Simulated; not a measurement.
# BeBr3, PBE: a self-consistent calculation at fixed positions

Program: an electronic-structure code (development build), plane waves with its own PAW datasets. The system is an isolated atom, molecule or cluster in a periodic box.

## Input

Lengths are in Å, energies in eV and positions fractional. Keys for the starting density, mixing and convergence are left out.

```yaml
crystal:
  lattice:
    - [12.946233, 0.0, 0.0]
    - [0.0, 12.799791, 0.0]
    - [0.0, 0.0, 11.592206]
  atoms:
    - { symbol: Be, position: [0.488613602, 0.466753248, 0.479046826] }
    - { symbol: Br, position: [0.466444134, 0.61768956, 0.422136557] }
    - { symbol: Br, position: [0.377985937, 0.387406677, 0.577863443] }
    - { symbol: Br, position: [0.622014063, 0.38231044, 0.433710883] }
kpoints:
  mp_grid: { grid: [1, 1, 1], shift: [0.0, 0.0, 0.0] }
magnetization:
  spin_polarized: false
scf:
  occupations: { method: fermi_dirac }
  lower_state_search: "off"
hamiltonian:
  pseudopotentials: { kind: paw }
  xc: pbe
total_charge: 1
basis:
  ecutwfc: 420
```

## Result

- Free energy: -8436.0213 eV per cell, -2109.0053 eV per atom (its zero depends on the PAW datasets)
- Energy extrapolated to zero smearing: -8435.8405 eV per cell
- Valence electrons: 22
- k-points at the start of the run: 1
- Spin: not polarised

Electrons near each atom are the smooth valence density's integral over a sphere (radii in Å: Be 1.31, Br 1.40). The spheres may overlap, only waves up to 11 Å⁻¹ are summed, and the values aren't ionic charges.

| Atom | Electrons |
|---|---|
| Be 1 | 2.24 |
| Br 2 | 5.86 |
| Br 3 | 5.84 |
| Br 4 | 5.84 |

Long-wave Fourier components of the smooth valence density, as its integral over the cell times exp(-iG·r), in electrons:

| h k l | d, Å | Re | Im |
|---|---|---|---|
| 1 0 0 | 12.946 | -17.3 | -1.47 |
| 0 1 0 | 12.800 | -16.0 | -4.51 |
| 0 0 1 | 11.592 | -18.7 | -2.79 |
| 1 1 0 | 9.102 | 13.6 | 3.31 |
| 1 -1 0 | 9.102 | 11.7 | -1.01 |
| 1 0 1 | 8.636 | 17.7 | 3.80 |
| 1 0 -1 | 8.636 | 11.6 | -1.60 |
| 0 1 1 | 8.592 | 15.7 | 5.88 |
| 0 1 -1 | 8.592 | 11.6 | 1.96 |
| 1 1 1 | 7.159 | -15.6 | -7.36 |
| 1 1 -1 | 7.159 | -7.56 | 1.78 |
| 1 -1 1 | 7.159 | -10.2 | 1.77 |
| 1 -1 -1 | 7.159 | -9.58 | 0.30 |
| 2 0 0 | 6.473 | 6.98 | 2.47 |

This state isn't known to be the ground state.
